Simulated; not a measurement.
# BaTiO3, PBE: a self-consistent calculation at fixed positions

Program: an electronic-structure code (development build), plane waves with its own PAW datasets. The cell matches entry 9015616 of the Crystallography Open Database, at 1.008 times its volume per atom.

## Input

Lengths are in Å, energies in eV and positions fractional. Keys for the starting density, mixing and convergence are left out.

```yaml
crystal:
  lattice:
    - [4.01412886, 0.0, 0.0]
    - [0.01099912, 4.01410881, 0.0]
    - [0.01099912, 0.01096904, 4.01409878]
  atoms:
    - { symbol: Ba, position: [0.0, 0.0, 0.0] }
    - { symbol: Ti, position: [0.4847, 0.4847, 0.4847] }
    - { symbol: O, position: [0.5088, 0.5088, 0.0183] }
    - { symbol: O, position: [0.0183, 0.5088, 0.5088] }
    - { symbol: O, position: [0.5088, 0.0183, 0.5088] }
kpoints:
  mp_grid: { grid: [5, 5, 5], shift: [0.0, 0.0, 0.0] }
magnetization:
  spin_polarized: false
scf:
  occupations: { method: fermi_dirac }
  lower_state_search: "off"
hamiltonian:
  pseudopotentials: { kind: paw }
  xc: pbe
basis:
  ecutwfc: 420
```

## Result

- Free energy: -10159.6062 eV per cell, -2031.9212 eV per atom (its zero depends on the PAW datasets)
- Energy extrapolated to zero smearing: -10159.6062 eV per cell
- Valence electrons: 40
- k-points at the start of the run: 19
- Spin: not polarised

Electrons near each atom are the smooth valence density's integral over a sphere (radii in Å: Ba 1.40, Ti 1.40, O 0.95). The spheres may overlap, only waves up to 11 Å⁻¹ are summed, and the values aren't ionic charges.

| Atom | Electrons |
|---|---|
| Ba 1 | 7.45 |
| Ti 2 | 11.91 |
| O 3 | 5.71 |
| O 4 | 5.71 |
| O 5 | 5.71 |

Long-wave Fourier components of the smooth valence density, as its integral over the cell times exp(-iG·r), in electrons:

| h k l | d, Å | Re | Im |
|---|---|---|---|
| 0 1 0 | 4.014 | -8.52 | -0.88 |
| 0 0 1 | 4.014 | -8.52 | -0.88 |
| 1 0 0 | 4.014 | -8.52 | -0.88 |
| 0 1 1 | 2.842 | 5.57 | 2.36 |
| 1 0 1 | 2.842 | 5.57 | 2.36 |
| 1 1 0 | 2.842 | 5.57 | 2.36 |
| 0 1 -1 | 2.834 | 5.58 | 0.00 |
| 1 -1 0 | 2.834 | 5.58 | 0.00 |
| 1 0 -1 | 2.834 | 5.58 | 0.00 |
| 1 1 1 | 2.324 | 7.04 | -4.15 |
| 1 1 -1 | 2.315 | 7.03 | -1.39 |
| 1 -1 1 | 2.315 | 7.03 | -1.39 |
| 1 -1 -1 | 2.315 | 7.03 | 1.39 |
| 0 2 0 | 2.007 | 14.7 | -0.48 |

This state isn't known to be the ground state.
